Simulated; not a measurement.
# O6Cr2, PBEsol: a self-consistent calculation at fixed positions

Program: an electronic-structure code (development build), plane waves with its own PAW datasets. The cell is strained, with displaced atoms. It was generated, and needn't be a real material.

## Input

Lengths are in Å, energies in eV and positions fractional. Keys for the starting density, mixing and convergence are left out.

```yaml
crystal:
  lattice:
    - [2.40693128, 4.38430503, 0.02748327]
    - [2.40090493, -4.38093233, -0.01348951]
    - [-0.01678141, -0.02749874, -5.92368589]
  atoms:
    - { symbol: O, position: [0.14092135, 0.44638706, 0.75368122] }
    - { symbol: O, position: [0.47648709, 0.1580325, 0.25022446] }
    - { symbol: Cr, position: [0.89492875, 0.09759307, 0.74042563] }
    - { symbol: Cr, position: [0.10629543, 0.90806451, 0.24422316] }
    - { symbol: O, position: [0.88301284, 0.89302839, 0.00501622] }
    - { symbol: O, position: [0.88161774, 0.88077286, 0.50115027] }
    - { symbol: O, position: [0.66242209, 0.21356453, 0.74736374] }
    - { symbol: O, position: [0.20362141, 0.65187076, 0.25019015] }
kpoints:
  mp_grid: { grid: [4, 4, 3], shift: [0.0, 0.5, 0.5] }
magnetization:
  spin_polarized: false
scf:
  occupations: { method: gaussian, width: 0.1447 }
  lower_state_search: "off"
hamiltonian:
  pseudopotentials: { kind: paw }
  xc: pbesol
basis:
  ecutwfc: 420
```

## Result

- Free energy: -10058.2573 eV per cell, -1257.2822 eV per atom (its zero depends on the PAW datasets)
- Energy extrapolated to zero smearing: -10058.2573 eV per cell
- Valence electrons: 64
- k-points at the start of the run: 24
- Spin: not polarised

Electrons near each atom are the smooth valence density's integral over a sphere (radii in Å: O 0.95, Cr 1.40). The spheres may overlap, only waves up to 11 Å⁻¹ are summed, and the values aren't ionic charges.

| Atom | Electrons |
|---|---|
| O 1 | 5.78 |
| O 2 | 5.63 |
| Cr 3 | 16.82 |
| Cr 4 | 16.17 |
| O 5 | 5.65 |
| O 6 | 5.65 |
| O 7 | 5.69 |
| O 8 | 5.61 |

Long-wave Fourier components of the smooth valence density, as its integral over the cell times exp(-iG·r), in electrons:

| h k l | d, Å | Re | Im |
|---|---|---|---|
| 0 0 1 | 5.923 | -0.27 | -0.17 |
| 1 -1 0 | 4.383 | 3.37 | 0.56 |
| 1 0 0 | 4.218 | 21.6 | 1.65 |
| 0 1 0 | 4.213 | 21.9 | -0.40 |
| 1 -1 -1 | 3.539 | 24.9 | -0.44 |
| 1 -1 1 | 3.507 | -24.8 | -0.48 |
| 1 0 -1 | 3.451 | 17.7 | -4.59 |
| 0 1 -1 | 3.434 | -17.3 | 3.82 |
| 0 1 1 | 3.432 | 17.2 | -3.25 |
| 1 0 1 | 3.420 | -17.7 | 3.06 |
| 0 0 2 | 2.962 | -26.7 | -2.04 |
| 2 -1 0 | 2.498 | 5.80 | 13.5 |
| 1 -2 0 | 2.495 | 6.68 | -13.4 |
| 1 -1 -2 | 2.465 | 12.7 | 0.78 |

This state isn't known to be the ground state.
